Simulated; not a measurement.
# PtSb, a composed functional: a self-consistent calculation at fixed positions

Program: an electronic-structure code (development build), plane waves with its own PAW datasets. The cell is a known structure type with other elements put in, at an estimated volume. It was generated, and needn't be a real material.

## Input

Lengths are in Å, energies in eV and positions fractional. Keys for the starting density, mixing and convergence are left out.

```yaml
crystal:
  lattice:
    - [0.0, 2.81852, 2.81852]
    - [2.81852, 0.0, 2.81852]
    - [2.81852, 2.81852, 0.0]
  atoms:
    - { symbol: Pt, position: [0.0, 0.0, 0.0] }
    - { symbol: Sb, position: [0.5, 0.5, 0.5] }
kpoints:
  mp_grid: { grid: [3, 3, 3], shift: [0, 0, 0] }
magnetization:
  spin_polarized: false
scf:
  occupations: { method: methfessel_paxton, width: 0.0709 }
hamiltonian:
  pseudopotentials: { kind: paw }
  xc:
    exchange: pbe
    correlation: pbe
    exx: { coeff: 0.365, omega: 0.202 }
basis:
  ecutwfc: 420
```

## Result

The hybrid ran on the mesh above. Its free energy and density were then corrected to a 6×6×6 mesh, by adding the change that a PBE run showed between the two meshes.

- Free energy: -19017.5856 eV per cell, -9508.7928 eV per atom (its zero depends on the PAW datasets)
- Valence electrons: 33
- k-points at the start of the run: 4
- Spin: not polarised

Electrons near each atom are the smooth valence density's integral over a sphere (radii in Å: Pt 1.40, Sb 1.40). The spheres may overlap, only waves up to 11 Å⁻¹ are summed, and the values aren't ionic charges.

| Atom | Electrons |
|---|---|
| Pt 1 | 17.01 |
| Sb 2 | 12.98 |

Long-wave Fourier components of the smooth valence density, as its integral over the cell times exp(-iG·r), in electrons:

| h k l | d, Å | Re | Im |
|---|---|---|---|
| 0 1 0 | 3.255 | 2.32 | 0.00 |
| 1 0 0 | 3.255 | 2.32 | 0.00 |
| 0 0 1 | 3.255 | 2.32 | 0.00 |
| 1 1 1 | 3.255 | 2.32 | 0.00 |
| 0 1 1 | 2.818 | 18.6 | 0.00 |
| 1 0 1 | 2.818 | 18.6 | 0.00 |
| 1 1 0 | 2.818 | 18.6 | 0.00 |
| 0 1 -1 | 1.993 | 12.2 | 0.00 |
| 1 0 -1 | 1.993 | 12.2 | 0.00 |
| 1 -1 0 | 1.993 | 12.2 | 0.00 |
| 1 2 1 | 1.993 | 12.2 | 0.00 |
| 2 1 1 | 1.993 | 12.2 | 0.00 |
| 1 1 2 | 1.993 | 12.2 | 0.00 |
| 0 2 1 | 1.700 | -0.19 | 0.00 |

This state isn't known to be the ground state.
